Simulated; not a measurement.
# Ce2, PBE: a self-consistent calculation at fixed positions

Program: an electronic-structure code (development build), plane waves with its own PAW datasets. The cell is a known structure type with other elements put in, then strained and with its atoms displaced. It was generated, and needn't be a real material.

## Input

Lengths are in Å, energies in eV and positions fractional. Keys for the starting density, mixing and convergence are left out.

```yaml
crystal:
  lattice:
    - [1.960854, 3.38397, -0.005936]
    - [-1.85162, 3.320903, -0.025088]
    - [0.030385, -0.028416, 5.864276]
  atoms:
    - { symbol: Ce, position: [0.325734, 0.315642, 0.250625] }
    - { symbol: Ce, position: [0.677235, 0.665264, 0.743965] }
kpoints:
  mp_grid: { grid: [5, 6, 3], shift: [0.0, 0.5, 0.0] }
magnetization:
  spin_polarized: false
scf:
  occupations: { method: fermi_dirac }
  lower_state_search: "off"
hamiltonian:
  pseudopotentials: { kind: paw }
  xc: pbe
basis:
  ecutwfc: 420
```

## Result

- Free energy: -13150.7008 eV per cell, -6575.3504 eV per atom (its zero depends on the PAW datasets)
- Energy extrapolated to zero smearing: -13150.4785 eV per cell
- Valence electrons: 24
- k-points at the start of the run: 45
- Spin: not polarised

Electrons near each atom are the smooth valence density's integral over a sphere (radii in Å: Ce 1.40). The spheres may overlap, only waves up to 11 Å⁻¹ are summed, and the values aren't ionic charges.

| Atom | Electrons |
|---|---|
| Ce 1 | 9.31 |
| Ce 2 | 9.31 |

Long-wave Fourier components of the smooth valence density, as its integral over the cell times exp(-iG·r), in electrons:

| h k l | d, Å | Re | Im |
|---|---|---|---|
| 0 0 1 | 5.864 | -0.39 | -0.01 |
| 1 0 0 | 3.361 | -4.86 | 0.05 |
| 1 1 0 | 3.351 | -6.35 | -0.32 |
| 0 1 0 | 3.267 | -4.71 | -0.28 |
| 0 0 2 | 2.932 | -8.62 | -0.29 |
| 1 1 -1 | 2.922 | -6.83 | -0.23 |
| 1 0 1 | 2.921 | -7.60 | -0.06 |
| 1 0 -1 | 2.910 | 7.72 | -0.20 |
| 1 1 1 | 2.897 | 6.94 | 0.47 |
| 0 1 -1 | 2.871 | 7.51 | 0.32 |
| 0 1 1 | 2.837 | -7.18 | -0.55 |
| 1 1 -2 | 2.217 | 2.93 | 0.05 |
| 1 0 2 | 2.214 | 2.28 | 0.06 |
| 1 0 -2 | 2.205 | 1.92 | -0.08 |

This state isn't known to be the ground state.
